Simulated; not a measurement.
# Cl6Os2, r2SCAN with spin-orbit coupling: a self-consistent calculation at fixed positions

Program: an electronic-structure code (development build), plane waves with its own PAW datasets. The cell is a known structure type with other elements put in, at an estimated volume. It was generated, and needn't be a real material.

## Input

Lengths are in Å, energies in eV and positions fractional. Keys for the starting density, mixing and convergence are left out.

```yaml
crystal:
  lattice:
    - [7.07885, 0.0, 0.0]
    - [-3.539425, 6.130464, 0.0]
    - [0.0, 0.0, 4.040947]
  atoms:
    - { symbol: Cl, position: [0.3877, 0.3019, 0.25] }
    - { symbol: Cl, position: [0.0858, 0.3877, 0.75] }
    - { symbol: Cl, position: [0.6981, 0.0858, 0.25] }
    - { symbol: Cl, position: [0.6123, 0.6981, 0.75] }
    - { symbol: Cl, position: [0.9142, 0.6123, 0.25] }
    - { symbol: Cl, position: [0.3019, 0.9142, 0.75] }
    - { symbol: Os, position: [0.3333, 0.6667, 0.25], spin: 2, spin_axis: [0.0, 0.0, 1.0] }
    - { symbol: Os, position: [0.6666, 0.3333, 0.75], spin: -2, spin_axis: [0.0, 0.0, 1.0] }
kpoints:
  mp_grid: { grid: [3, 3, 5], shift: [0.0, 0.0, 0.5] }
magnetization:
  noncollinear: true
  spin_orbit: true
scf:
  occupations: { method: fermi_dirac }
hamiltonian:
  pseudopotentials: { kind: paw_fr }
  xc: r2scan
basis:
  ecutwfc: 500
```

## Result

- Free energy: -29242.7958 eV per cell, -3655.3495 eV per atom (its zero depends on the PAW datasets)
- Energy extrapolated to zero smearing: -29242.7931 eV per cell
- Valence electrons: 74
- k-points at the start of the run: 27
- Spin: spinor wavefunctions
- Total spin moment of the cell: about (0.0, 0.0, 0.0) μB

Electrons near each atom are the smooth valence density's integral over a sphere (radii in Å: Cl 1.28, Os 1.40). The spheres may overlap, only waves up to 11 Å⁻¹ are summed, and the values aren't ionic charges. The spin moments are the program's own, under a smooth weight round each atom that overlaps its neighbours', so an atom can show some of a neighbour's spin and they needn't add up to the total.

| Atom | Electrons | Spin moment (x, y, z), μB |
|---|---|---|
| Cl 1 | 6.18 | 0.00, 0.00, -0.08 |
| Cl 2 | 6.18 | 0.00, 0.00, 0.08 |
| Cl 3 | 6.18 | 0.00, 0.00, -0.08 |
| Cl 4 | 6.18 | 0.00, 0.00, 0.08 |
| Cl 5 | 6.18 | 0.00, 0.00, -0.08 |
| Cl 6 | 6.18 | 0.00, 0.00, 0.08 |
| Os 7 | 13.98 | 0.00, 0.00, 2.80 |
| Os 8 | 13.98 | 0.00, 0.00, -2.80 |

Long-wave Fourier components of the smooth valence density, as its integral over the cell times exp(-iG·r), in electrons:

| h k l | d, Å | Re | Im |
|---|---|---|---|
| 0 1 0 | 6.130 | -16.1 | 0.00 |
| 1 0 0 | 6.130 | -16.1 | 0.00 |
| 1 -1 0 | 6.130 | -16.1 | 0.00 |
| 1 1 0 | 3.539 | 10.9 | 0.01 |
| 1 -2 0 | 3.539 | 10.9 | 0.01 |
| 2 -1 0 | 3.539 | 10.9 | 0.01 |
| 0 1 1 | 3.374 | 10.5 | 0.00 |
| 0 1 -1 | 3.374 | -10.5 | 0.00 |
| 1 0 1 | 3.374 | -10.5 | -0.01 |
| 1 0 -1 | 3.374 | 10.5 | 0.01 |
| 1 -1 1 | 3.374 | 10.5 | 0.01 |
| 1 -1 -1 | 3.374 | -10.5 | -0.01 |
| 0 2 0 | 3.065 | -10.1 | 0.00 |
| 2 0 0 | 3.065 | -10.1 | -0.01 |

This state isn't known to be the ground state.
